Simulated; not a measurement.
# KF3V, a composed functional: a self-consistent calculation at fixed positions

Program: an electronic-structure code (development build), plane waves with its own PAW datasets. The cell is a known structure type with other elements put in, then strained and with its atoms displaced. It was generated, and needn't be a real material.

## Input

Lengths are in Å, energies in eV and positions fractional. Keys for the starting density, mixing and convergence are left out.

```yaml
crystal:
  lattice:
    - [4.336923, 0.0534, -0.051133]
    - [0.0534, 4.048494, -0.018155]
    - [-0.051133, -0.018155, 4.198179]
  atoms:
    - { symbol: K, position: [0.98312, 0.996933, 0.94618], spin: 0.0 }
    - { symbol: F, position: [0.424906, 0.537098, 0.982899], spin: 0.0 }
    - { symbol: F, position: [0.952019, 0.485093, 0.469423], spin: 0.0 }
    - { symbol: F, position: [0.440868, 0.029858, 0.505105], spin: 0.0 }
    - { symbol: V, position: [0.504943, 0.559657, 0.522753], spin: 2.0 }
kpoints:
  mp_grid: { grid: [4, 5, 4], shift: [0, 0, 0] }
magnetization:
  spin_polarized: true
scf:
  occupations: { method: fermi_dirac }
hamiltonian:
  pseudopotentials: { kind: paw }
  xc:
    exchange: pbe
    correlation: pbe
    exx: { coeff: 0.27, omega: 0.308 }
basis:
  ecutwfc: 420
```

## Result

- Free energy: -6880.2571 eV per cell, -1376.0514 eV per atom (its zero depends on the PAW datasets)
- Energy extrapolated to zero smearing: -6880.2571 eV per cell
- Valence electrons: 43
- k-points at the start of the run: 42
- Spin: collinear
- Total spin moment of the cell: about 3.0 μB

Electrons near each atom are the smooth valence density's integral over a sphere (radii in Å: K 1.40, F 0.96, V 1.40). The spheres may overlap, only waves up to 11 Å⁻¹ are summed, and the values aren't ionic charges. The spin moments are the program's own, from other spheres that don't overlap.

| Atom | Electrons | Spin moment, μB |
|---|---|---|
| K 1 | 7.83 | 0.00 |
| F 2 | 6.77 | 0.02 |
| F 3 | 6.77 | 0.03 |
| F 4 | 6.80 | 0.03 |
| V 5 | 12.39 | 2.13 |

Long-wave Fourier components of the smooth valence density, as its integral over the cell times exp(-iG·r), in electrons:

| h k l | d, Å | Re | Im |
|---|---|---|---|
| 1 0 0 | 4.335 | -9.16 | -2.30 |
| 0 0 1 | 4.197 | -10.1 | 3.24 |
| 0 1 0 | 4.047 | -9.05 | 3.42 |
| 1 0 -1 | 3.052 | 7.79 | -0.66 |
| 1 1 0 | 2.997 | 7.48 | -4.57 |
| 1 0 1 | 2.980 | 8.44 | -3.16 |
| 0 1 -1 | 2.926 | 7.60 | -1.30 |
| 1 -1 0 | 2.922 | 6.86 | 2.71 |
| 0 1 1 | 2.901 | 6.19 | 1.05 |
| 1 1 -1 | 2.465 | 11.4 | 3.74 |
| 1 1 1 | 2.413 | 10.8 | 10.6 |
| 1 -1 -1 | 2.409 | 10.3 | 1.11 |
| 1 -1 1 | 2.387 | 8.41 | 7.96 |
| 2 0 0 | 2.167 | 19.1 | 9.30 |

This state isn't known to be the ground state.
